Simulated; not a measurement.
# Zr8O15, r2SCAN: a self-consistent calculation at fixed positions

Program: an electronic-structure code (development build), plane waves with its own PAW datasets. The cell is a crystal's, with a point defect. It was generated, and needn't be a real material.

## Input

Lengths are in Å, energies in eV and positions fractional. Keys for the starting density, mixing and convergence are left out.

```yaml
crystal:
  lattice:
    - [0.0, 5.05713758, 5.05713758]
    - [5.05713758, 0.0, 5.05713758]
    - [5.05713758, 5.05713758, 0.0]
  atoms:
    - { symbol: Zr, position: [0.0, 0.0, 0.0], spin: 0.25 }
    - { symbol: Zr, position: [0.0, 0.0, 0.5], spin: 0.25 }
    - { symbol: Zr, position: [0.0, 0.5, 0.0], spin: 0.25 }
    - { symbol: Zr, position: [0.0, 0.5, 0.5] }
    - { symbol: Zr, position: [0.5, 0.0, 0.0], spin: 0.25 }
    - { symbol: Zr, position: [0.5, 0.0, 0.5] }
    - { symbol: Zr, position: [0.5, 0.5, 0.0] }
    - { symbol: Zr, position: [0.5, 0.5, 0.5] }
    - { symbol: O, position: [0.125, 0.125, 0.125] }
    - { symbol: O, position: [0.125, 0.125, 0.625] }
    - { symbol: O, position: [0.125, 0.625, 0.125] }
    - { symbol: O, position: [0.125, 0.625, 0.625] }
    - { symbol: O, position: [0.625, 0.125, 0.125] }
    - { symbol: O, position: [0.625, 0.125, 0.625] }
    - { symbol: O, position: [0.625, 0.625, 0.125] }
    - { symbol: O, position: [0.625, 0.625, 0.625] }
    - { symbol: O, position: [0.375, 0.375, 0.375] }
    - { symbol: O, position: [0.375, 0.375, 0.875] }
    - { symbol: O, position: [0.375, 0.875, 0.375] }
    - { symbol: O, position: [0.375, 0.875, 0.875] }
    - { symbol: O, position: [0.875, 0.375, 0.375] }
    - { symbol: O, position: [0.875, 0.375, 0.875] }
    - { symbol: O, position: [0.875, 0.875, 0.375] }
kpoints:
  mp_grid: { grid: [3, 3, 3], shift: [0.0, 0.0, 0.0] }
magnetization:
  spin_polarized: true
scf:
  occupations: { method: fermi_dirac, width: 0.0687 }
hamiltonian:
  pseudopotentials: { kind: paw }
  xc: r2scan
basis:
  ecutwfc: 500
total_charge: 1
```

## Result

- Free energy: -42146.6629 eV per cell, -1832.4636 eV per atom (its zero depends on the PAW datasets)
- Energy extrapolated to zero smearing: -42146.6629 eV per cell
- Valence electrons: 185
- k-points at the start of the run: 4
- Spin: collinear
- Total spin moment of the cell: about 1.1 μB

Electrons near each atom are the smooth valence density's integral over a sphere (radii in Å: Zr 1.40, O 0.95). The spheres may overlap, only waves up to 11 Å⁻¹ are summed, and the values aren't ionic charges. The spin moments are the program's own, from other spheres that don't overlap.

| Atom | Electrons | Spin moment, μB |
|---|---|---|
| Zr 1 | 10.08 | 0.04 |
| Zr 2 | 10.08 | 0.04 |
| Zr 3 | 10.08 | 0.04 |
| Zr 4 | 10.14 | 0.00 |
| Zr 5 | 10.08 | 0.04 |
| Zr 6 | 10.14 | 0.00 |
| Zr 7 | 10.14 | 0.00 |
| Zr 8 | 10.14 | 0.00 |
| O 9 | 5.81 | 0.06 |
| O 10 | 5.83 | 0.02 |
| O 11 | 5.83 | 0.02 |
| O 12 | 5.83 | 0.02 |
| O 13 | 5.83 | 0.02 |
| O 14 | 5.83 | 0.02 |
| O 15 | 5.83 | 0.02 |
| O 16 | 5.84 | 0.00 |
| O 17 | 5.84 | 0.01 |
| O 18 | 5.84 | 0.00 |
| O 19 | 5.84 | 0.00 |
| O 20 | 5.84 | 0.00 |
| O 21 | 5.84 | 0.00 |
| O 22 | 5.84 | 0.00 |
| O 23 | 5.84 | 0.00 |

Long-wave Fourier components of the smooth valence density, as its integral over the cell times exp(-iG·r), in electrons:

| h k l | d, Å | Re | Im |
|---|---|---|---|
| 0 0 1 | 5.840 | -4.02 | -3.98 |
| 0 1 0 | 5.840 | -4.02 | -3.98 |
| 1 0 0 | 5.840 | -4.02 | -3.98 |
| 1 1 1 | 5.840 | 4.02 | -3.98 |
| 0 1 1 | 5.057 | 0.00 | -5.57 |
| 1 0 1 | 5.057 | 0.00 | -5.57 |
| 1 1 0 | 5.057 | 0.00 | -5.57 |
| 0 1 -1 | 3.576 | -5.00 | 0.00 |
| 1 0 -1 | 3.576 | -5.00 | 0.00 |
| 1 1 2 | 3.576 | 5.00 | 0.00 |
| 1 -1 0 | 3.576 | -5.00 | 0.00 |
| 1 2 1 | 3.576 | 5.00 | 0.00 |
| 2 1 1 | 3.576 | 5.00 | 0.00 |
| 0 1 2 | 3.050 | 3.27 | -3.23 |

This state isn't known to be the ground state.
